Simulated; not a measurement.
# V2Ir6, PBE: a self-consistent calculation at fixed positions

Program: an electronic-structure code (development build), plane waves with its own PAW datasets. The cell is disordered. It was generated, and needn't be a real material.

## Input

Lengths are in Å, energies in eV and positions fractional. Keys for the starting density, mixing and convergence are left out.

```yaml
crystal:
  lattice:
    - [5.010489, 0.196054, 0.699652]
    - [0.225105, 4.734159, -0.18606]
    - [0.184168, 1.281184, 5.241865]
  atoms:
    - { symbol: V, position: [0.924256, 0.299329, 0.349303] }
    - { symbol: V, position: [0.633849, 0.844143, 0.542545] }
    - { symbol: Ir, position: [0.74748, 0.019188, 0.055867] }
    - { symbol: Ir, position: [0.171073, 0.754061, 0.342743] }
    - { symbol: Ir, position: [0.148298, 0.999708, 0.71472] }
    - { symbol: Ir, position: [0.564488, 0.537713, 0.082718] }
    - { symbol: Ir, position: [0.519992, 0.316225, 0.710313] }
    - { symbol: Ir, position: [0.047629, 0.479664, 0.86326] }
kpoints:
  mp_grid: { grid: [4, 4, 4], shift: [0.5, 0.5, 0.5] }
magnetization:
  spin_polarized: false
scf:
  occupations: { method: fermi_dirac }
  lower_state_search: "off"
hamiltonian:
  pseudopotentials: { kind: paw }
  xc: pbe
basis:
  ecutwfc: 420
```

## Result

- Free energy: -77434.8861 eV per cell, -9679.3608 eV per atom (its zero depends on the PAW datasets)
- Energy extrapolated to zero smearing: -77434.7476 eV per cell
- Valence electrons: 128
- k-points at the start of the run: 32
- Spin: not polarised

Electrons near each atom are the smooth valence density's integral over a sphere (radii in Å: V 1.40, Ir 1.40). The spheres may overlap, only waves up to 11 Å⁻¹ are summed, and the values aren't ionic charges.

| Atom | Electrons |
|---|---|
| V 1 | 12.50 |
| V 2 | 12.35 |
| Ir 3 | 16.31 |
| Ir 4 | 16.04 |
| Ir 5 | 16.39 |
| Ir 6 | 16.27 |
| Ir 7 | 16.35 |
| Ir 8 | 16.26 |

Long-wave Fourier components of the smooth valence density, as its integral over the cell times exp(-iG·r), in electrons:

| h k l | d, Å | Re | Im |
|---|---|---|---|
| 0 0 1 | 5.217 | 3.24 | 8.35 |
| 1 0 0 | 4.978 | 3.80 | 6.69 |
| 0 1 0 | 4.642 | -2.01 | -0.33 |
| 1 0 1 | 3.941 | 7.30 | 7.58 |
| 0 1 1 | 3.850 | 1.33 | -2.96 |
| 1 1 0 | 3.476 | 14.1 | 1.79 |
| 1 0 -1 | 3.337 | -11.7 | 13.5 |
| 1 -1 0 | 3.319 | -4.68 | 3.81 |
| 1 1 1 | 3.313 | -3.03 | -3.78 |
| 0 1 -1 | 3.181 | -21.6 | -8.35 |
| 1 -1 -1 | 2.833 | -8.83 | -3.65 |
| 1 -1 1 | 2.768 | 18.8 | 14.4 |
| 0 0 2 | 2.609 | -4.86 | -1.06 |
| 1 1 -1 | 2.601 | 4.72 | 17.3 |

This state isn't known to be the ground state.
